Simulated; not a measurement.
# H8Ir2Mg4, a composed functional: a self-consistent calculation at fixed positions

Program: an electronic-structure code (development build), plane waves with its own PAW datasets. The cell is a known structure type with other elements put in, at an estimated volume. It was generated, and needn't be a real material.

## Input

Lengths are in Å, energies in eV and positions fractional. Keys for the starting density, mixing and convergence are left out.

```yaml
crystal:
  lattice:
    - [3.501436, 4.204134, 0.0]
    - [3.501436, -4.204134, 0.0]
    - [0.0, 0.0, -4.821945]
  atoms:
    - { symbol: H, position: [0.277, 0.723, 0.515] }
    - { symbol: H, position: [0.723, 0.277, 0.015] }
    - { symbol: H, position: [0.723, 0.277, 0.485] }
    - { symbol: H, position: [0.277, 0.723, 0.985] }
    - { symbol: Ir, position: [0.135, 0.865, 0.75] }
    - { symbol: Ir, position: [0.865, 0.135, 0.25] }
    - { symbol: H, position: [0.8779, 0.6541, 0.75] }
    - { symbol: H, position: [0.1221, 0.3459, 0.25] }
    - { symbol: H, position: [0.6541, 0.8779, 0.25] }
    - { symbol: H, position: [0.3459, 0.1221, 0.75] }
    - { symbol: Mg, position: [0.649, 0.931, 0.75] }
    - { symbol: Mg, position: [0.351, 0.069, 0.25] }
    - { symbol: Mg, position: [0.931, 0.649, 0.25] }
    - { symbol: Mg, position: [0.069, 0.351, 0.75] }
kpoints:
  mp_grid: { grid: [4, 4, 4], shift: [0.0, 0.0, 0.0] }
magnetization:
  spin_polarized: false
scf:
  occupations: { method: fermi_dirac }
  lower_state_search: "off"
hamiltonian:
  pseudopotentials: { kind: paw }
  xc: { exchange: { rpbe: 0.88, slater: 0.12 }, correlation: lda }
total_charge: -1
basis:
  ecutwfc: 420
```

## Result

- Free energy: -31849.0494 eV per cell, -2274.9321 eV per atom (its zero depends on the PAW datasets)
- Energy extrapolated to zero smearing: -31848.9940 eV per cell
- Valence electrons: 83
- k-points at the start of the run: 21
- Spin: not polarised

Electrons near each atom are the smooth valence density's integral over a sphere (radii in Å: H 0.66, Ir 1.40, Mg 1.40). The spheres may overlap, only waves up to 11 Å⁻¹ are summed, and the values aren't ionic charges.

| Atom | Electrons |
|---|---|
| H 1 | 0.75 |
| H 2 | 0.75 |
| H 3 | 0.75 |
| H 4 | 0.75 |
| Ir 5 | 16.67 |
| Ir 6 | 16.67 |
| H 7 | 0.77 |
| H 8 | 0.77 |
| H 9 | 0.77 |
| H 10 | 0.77 |
| Mg 11 | 9.11 |
| Mg 12 | 9.11 |
| Mg 13 | 9.11 |
| Mg 14 | 9.11 |

Long-wave Fourier components of the smooth valence density, as its integral over the cell times exp(-iG·r), in electrons:

| h k l | d, Å | Re | Im |
|---|---|---|---|
| 0 1 0 | 5.381 | 24.1 | 0.00 |
| 1 0 0 | 5.381 | 24.1 | 0.00 |
| 1 -1 0 | 4.204 | -12.2 | 0.00 |
| 0 1 1 | 3.591 | -12.1 | 0.00 |
| 0 1 -1 | 3.591 | 12.1 | 0.00 |
| 1 0 1 | 3.591 | 12.1 | 0.00 |
| 1 0 -1 | 3.591 | -12.1 | 0.00 |
| 1 1 0 | 3.501 | -3.16 | 0.00 |
| 1 -1 1 | 3.169 | -4.70 | 0.00 |
| 1 -1 -1 | 3.169 | 4.70 | 0.00 |
| 0 2 0 | 2.691 | -0.31 | 0.00 |
| 2 0 0 | 2.691 | -0.31 | 0.00 |
| 1 -2 0 | 2.602 | -18.8 | 0.00 |
| 2 -1 0 | 2.602 | -18.8 | 0.00 |

This state isn't known to be the ground state.
